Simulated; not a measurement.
# Nd2Cu2Ga6, r2SCAN: a self-consistent calculation at fixed positions

Program: an electronic-structure code (development build), plane waves with its own PAW datasets. The cell is disordered. It was generated, and needn't be a real material.

## Input

Lengths are in Å, energies in eV and positions fractional. Keys for the starting density, mixing and convergence are left out.

```yaml
crystal:
  lattice:
    - [6.073315, -0.690026, 0.0565]
    - [-0.32389, 6.762329, 0.902276]
    - [-0.152588, 0.679095, 4.825092]
  atoms:
    - { symbol: Nd, position: [0.174195, 0.39236, 0.042813] }
    - { symbol: Nd, position: [0.778473, 0.378014, 0.535012] }
    - { symbol: Cu, position: [0.406977, 0.620688, 0.494133] }
    - { symbol: Cu, position: [0.645818, 0.590976, 0.950195] }
    - { symbol: Ga, position: [0.005425, 0.742227, 0.13372] }
    - { symbol: Ga, position: [0.800254, 0.026898, 0.018943] }
    - { symbol: Ga, position: [0.959089, 0.782022, 0.621787] }
    - { symbol: Ga, position: [0.639276, 0.959014, 0.490463] }
    - { symbol: Ga, position: [0.362171, 0.991172, 0.819475] }
    - { symbol: Ga, position: [0.266225, 0.981989, 0.315368] }
kpoints:
  mp_grid: { grid: [3, 3, 4], shift: [0.5, 0.5, 0.0] }
magnetization:
  spin_polarized: false
scf:
  occupations: { method: fermi_dirac }
  lower_state_search: standard
hamiltonian:
  pseudopotentials: { kind: paw }
  xc: r2scan
basis:
  ecutwfc: 500
```

## Result

- Free energy: -50687.5570 eV per cell, -5068.7557 eV per atom (its zero depends on the PAW datasets)
- Energy extrapolated to zero smearing: -50687.1886 eV per cell
- Valence electrons: 144
- k-points at the start of the run: 19
- Spin: not polarised

Electrons near each atom are the smooth valence density's integral over a sphere (radii in Å: Nd 1.40, Cu 1.40, Ga 1.40). The spheres may overlap, only waves up to 11 Å⁻¹ are summed, and the values aren't ionic charges.

| Atom | Electrons |
|---|---|
| Nd 1 | 11.58 |
| Nd 2 | 11.60 |
| Cu 3 | 18.48 |
| Cu 4 | 18.57 |
| Ga 5 | 12.54 |
| Ga 6 | 12.19 |
| Ga 7 | 12.41 |
| Ga 8 | 12.44 |
| Ga 9 | 12.08 |
| Ga 10 | 12.49 |

Long-wave Fourier components of the smooth valence density, as its integral over the cell times exp(-iG·r), in electrons:

| h k l | d, Å | Re | Im |
|---|---|---|---|
| 0 1 0 | 6.498 | 3.19 | 33.1 |
| 1 0 0 | 6.036 | -8.00 | 7.50 |
| 1 -1 0 | 4.805 | 4.67 | -4.13 |
| 0 0 1 | 4.694 | -1.30 | 1.43 |
| 0 1 1 | 4.406 | -4.41 | -10.9 |
| 1 1 0 | 4.119 | 3.63 | -5.36 |
| 1 -1 -1 | 3.740 | 15.1 | -8.68 |
| 1 0 1 | 3.715 | 2.58 | -2.60 |
| 1 0 -1 | 3.696 | 23.7 | 15.2 |
| 1 1 1 | 3.402 | -7.59 | -3.00 |
| 0 1 -1 | 3.398 | -1.79 | -3.61 |
| 0 2 0 | 3.249 | 26.8 | -7.41 |
| 0 2 1 | 3.086 | 8.54 | -8.50 |
| 1 -1 1 | 3.073 | 19.1 | -5.48 |

This state isn't known to be the ground state.
